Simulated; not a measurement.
# S2O8Sn3, PBE: a self-consistent calculation at fixed positions

Program: an electronic-structure code (development build), plane waves with its own PAW datasets. The cell is a crystal's, with a point defect. It was generated, and needn't be a real material.

## Input

Lengths are in Å, energies in eV and positions fractional. Keys for the starting density, mixing and convergence are left out.

```yaml
crystal:
  lattice:
    - [-3.143146, 0.021776, 5.194269]
    - [3.161672, 0.083854, 5.205387]
    - [3.216482, 6.543292, 0.070987]
  atoms:
    - { symbol: S, position: [0.119505, 0.12112, 0.24924] }
    - { symbol: S, position: [0.849742, 0.902032, 0.74663] }
    - { symbol: O, position: [0.284938, 0.152014, 0.075149] }
    - { symbol: O, position: [0.125697, 0.322067, 0.390929] }
    - { symbol: O, position: [0.259541, 0.780027, 0.41705] }
    - { symbol: O, position: [0.827292, 0.259805, 0.113854] }
    - { symbol: O, position: [0.706879, 0.874134, 0.89334] }
    - { symbol: O, position: [0.834221, 0.713829, 0.592197] }
    - { symbol: O, position: [0.743507, 0.203674, 0.625824] }
    - { symbol: O, position: [0.209382, 0.733427, 0.91504] }
    - { symbol: Sn, position: [0.438642, 0.436095, 0.235217] }
    - { symbol: Sn, position: [0.786639, 0.816213, 0.238321] }
    - { symbol: Sn, position: [0.168397, 0.212377, 0.744215] }
kpoints:
  mp_grid: { grid: [4, 4, 3], shift: [0.0, 0.5, 0.5] }
magnetization:
  spin_polarized: false
scf:
  occupations: { method: fermi_dirac }
  lower_state_search: "off"
hamiltonian:
  pseudopotentials: { kind: paw }
  xc: pbe
basis:
  ecutwfc: 420
```

## Result

- Free energy: -24405.3339 eV per cell, -1877.3334 eV per atom (its zero depends on the PAW datasets)
- Energy extrapolated to zero smearing: -24405.2469 eV per cell
- Valence electrons: 102
- k-points at the start of the run: 24
- Spin: not polarised

Electrons near each atom are the smooth valence density's integral over a sphere (radii in Å: S 1.32, O 0.95, Sn 1.40). The spheres may overlap, only waves up to 11 Å⁻¹ are summed, and the values aren't ionic charges.

| Atom | Electrons |
|---|---|
| S 1 | 6.97 |
| S 2 | 7.33 |
| O 3 | 5.63 |
| O 4 | 5.61 |
| O 5 | 5.52 |
| O 6 | 5.83 |
| O 7 | 5.82 |
| O 8 | 5.56 |
| O 9 | 5.77 |
| O 10 | 5.57 |
| Sn 11 | 12.00 |
| Sn 12 | 11.99 |
| Sn 13 | 11.96 |

Long-wave Fourier components of the smooth valence density, as its integral over the cell times exp(-iG·r), in electrons:

| h k l | d, Å | Re | Im |
|---|---|---|---|
| 0 0 1 | 6.510 | 2.00 | -11.1 |
| 1 1 0 | 5.199 | -8.83 | 6.90 |
| 0 1 1 | 5.036 | 5.98 | 9.43 |
| 1 0 -1 | 4.986 | -3.52 | -11.1 |
| 1 0 0 | 4.963 | 10.2 | -2.27 |
| 0 1 0 | 4.939 | 8.13 | -5.25 |
| 1 1 1 | 4.103 | 4.36 | -5.25 |
| 1 1 -1 | 4.023 | -3.92 | 6.99 |
| 0 1 2 | 3.429 | -15.7 | 7.79 |
| 1 0 -2 | 3.389 | -16.4 | -2.99 |
| 1 0 1 | 3.368 | -5.23 | 7.29 |
| 0 1 -1 | 3.338 | 4.02 | -9.89 |
| 0 0 2 | 3.255 | -19.0 | -3.63 |
| 1 -1 -1 | 3.152 | 2.33 | 8.10 |

This state isn't known to be the ground state.
